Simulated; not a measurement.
# Nd2Rh4, PBE: a self-consistent calculation at fixed positions

Program: an electronic-structure code (development build), plane waves with its own PAW datasets. The cell is strained, with displaced atoms. It was generated, and needn't be a real material.

## Input

Lengths are in Å, energies in eV and positions fractional. Keys for the starting density, mixing and convergence are left out.

```yaml
crystal:
  lattice:
    - [-0.030302, 3.708769, 3.709986]
    - [3.723455, -0.037326, 3.71701]
    - [3.703468, 3.695806, -0.017339]
  atoms:
    - { symbol: Nd, position: [0.979109, 0.971501, 0.030438], spin: 3.0 }
    - { symbol: Nd, position: [0.239883, 0.218215, 0.259261], spin: 3.0 }
    - { symbol: Rh, position: [0.625767, 0.629077, 0.636346], spin: 1.0 }
    - { symbol: Rh, position: [0.128377, 0.627868, 0.646858], spin: 1.0 }
    - { symbol: Rh, position: [0.634702, 0.645301, 0.105117], spin: 1.0 }
    - { symbol: Rh, position: [0.640046, 0.127012, 0.607953], spin: 1.0 }
kpoints:
  mp_grid: { grid: [4, 4, 4], shift: [0.5, 0.0, 0.0] }
magnetization:
  spin_polarized: true
scf:
  occupations: { method: cold, width: 0.1683 }
hamiltonian:
  pseudopotentials: { kind: paw }
  xc: pbe
basis:
  ecutwfc: 420
```

## Result

- Free energy: -40276.7190 eV per cell, -6712.7865 eV per atom (its zero depends on the PAW datasets)
- Energy extrapolated to zero smearing: -40276.7392 eV per cell
- Valence electrons: 96
- k-points at the start of the run: 32
- Spin: collinear
- Total spin moment of the cell: about 6.0 μB

Electrons near each atom are the smooth valence density's integral over a sphere (radii in Å: Nd 1.40, Rh 1.40). The spheres may overlap, only waves up to 11 Å⁻¹ are summed, and the values aren't ionic charges. The spin moments are the program's own, from other spheres that don't overlap.

| Atom | Electrons | Spin moment, μB |
|---|---|---|
| Nd 1 | 11.79 | 3.07 |
| Nd 2 | 11.77 | 3.10 |
| Rh 3 | 16.52 | -0.14 |
| Rh 4 | 16.52 | -0.12 |
| Rh 5 | 16.55 | -0.14 |
| Rh 6 | 16.50 | -0.14 |

Long-wave Fourier components of the smooth valence density, as the integral over the cell of the density times exp(-iG·r), in electrons:

| h k l | d, Å | Re | Im |
|---|---|---|---|
| 0 1 0 | 4.325 | -6.33 | 13.0 |
| 1 0 0 | 4.314 | -7.75 | 12.2 |
| 0 0 1 | 4.294 | -8.14 | 9.92 |
| 1 1 1 | 4.267 | -12.8 | -7.28 |
| 0 1 1 | 3.728 | -4.21 | -1.13 |
| 1 1 0 | 3.722 | -1.00 | 0.52 |
| 1 0 1 | 3.721 | 0.37 | -0.69 |
| 1 -1 0 | 2.652 | 10.9 | 0.65 |
| 0 1 -1 | 2.640 | 10.6 | 8.49 |
| 1 0 -1 | 2.638 | 10.5 | 1.79 |
| 1 2 1 | 2.630 | 9.82 | 1.45 |
| 2 1 1 | 2.623 | 10.5 | 3.60 |
| 1 1 2 | 2.616 | 10.3 | -0.44 |
| 1 -1 -1 | 2.256 | 16.7 | 14.7 |

This state isn't known to be the ground state. An open f shell has many self-consistent states, and a run often ends in a higher one.
